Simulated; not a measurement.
# Zr2P4, r2SCAN: a self-consistent calculation at fixed positions

Program: an electronic-structure code (development build), plane waves with its own PAW datasets. The cell is a known structure type with other elements put in, at an estimated volume. It was generated, and needn't be a real material.

## Input

Lengths are in Å, energies in eV and positions fractional. Keys for the starting density, mixing and convergence are left out.

```yaml
crystal:
  lattice:
    - [0.0, 3.899713, 3.899713]
    - [3.899713, 0.0, 3.899713]
    - [3.899713, 3.899713, 0.0]
  atoms:
    - { symbol: Zr, position: [0.0, 0.0, 0.0] }
    - { symbol: Zr, position: [0.25, 0.25, 0.25] }
    - { symbol: P, position: [0.625, 0.625, 0.625] }
    - { symbol: P, position: [0.125, 0.625, 0.625] }
    - { symbol: P, position: [0.625, 0.625, 0.125] }
    - { symbol: P, position: [0.625, 0.125, 0.625] }
kpoints:
  mp_grid: { grid: [4, 4, 4], shift: [0.0, 0.0, 0.0] }
magnetization:
  spin_polarized: false
scf:
  occupations: { method: fermi_dirac }
  lower_state_search: "off"
hamiltonian:
  pseudopotentials: { kind: paw }
  xc: r2scan
basis:
  ecutwfc: 500
```

## Result

- Free energy: -11425.4129 eV per cell, -1904.2355 eV per atom (its zero depends on the PAW datasets)
- Energy extrapolated to zero smearing: -11425.3363 eV per cell
- Valence electrons: 44
- k-points at the start of the run: 8
- Spin: not polarised

Electrons near each atom are the smooth valence density's integral over a sphere (radii in Å: Zr 1.40, P 1.39). The spheres may overlap, only waves up to 11 Å⁻¹ are summed, and the values aren't ionic charges.

| Atom | Electrons |
|---|---|
| Zr 1 | 9.79 |
| Zr 2 | 9.79 |
| P 3 | 4.26 |
| P 4 | 4.26 |
| P 5 | 4.26 |
| P 6 | 4.26 |

Long-wave Fourier components of the smooth valence density, as its integral over the cell times exp(-iG·r), in electrons:

| h k l | d, Å | Re | Im |
|---|---|---|---|
| 1 1 1 | 4.503 | 3.98 | 3.98 |
| 0 1 0 | 4.503 | 3.98 | -3.98 |
| 1 0 0 | 4.503 | 3.98 | -3.98 |
| 0 0 1 | 4.503 | 3.98 | -3.98 |
| 1 1 2 | 2.757 | 10.4 | 0.00 |
| 1 2 1 | 2.757 | 10.4 | 0.00 |
| 1 -1 0 | 2.757 | 10.4 | 0.00 |
| 2 1 1 | 2.757 | 10.4 | 0.00 |
| 0 1 -1 | 2.757 | 10.4 | 0.00 |
| 1 0 -1 | 2.757 | 10.4 | 0.00 |
| 0 1 2 | 2.352 | 5.32 | 5.32 |
| 0 2 1 | 2.352 | 5.32 | 5.32 |
| 1 0 2 | 2.352 | 5.32 | 5.32 |
| 1 2 2 | 2.352 | 5.32 | -5.32 |

This state isn't known to be the ground state.
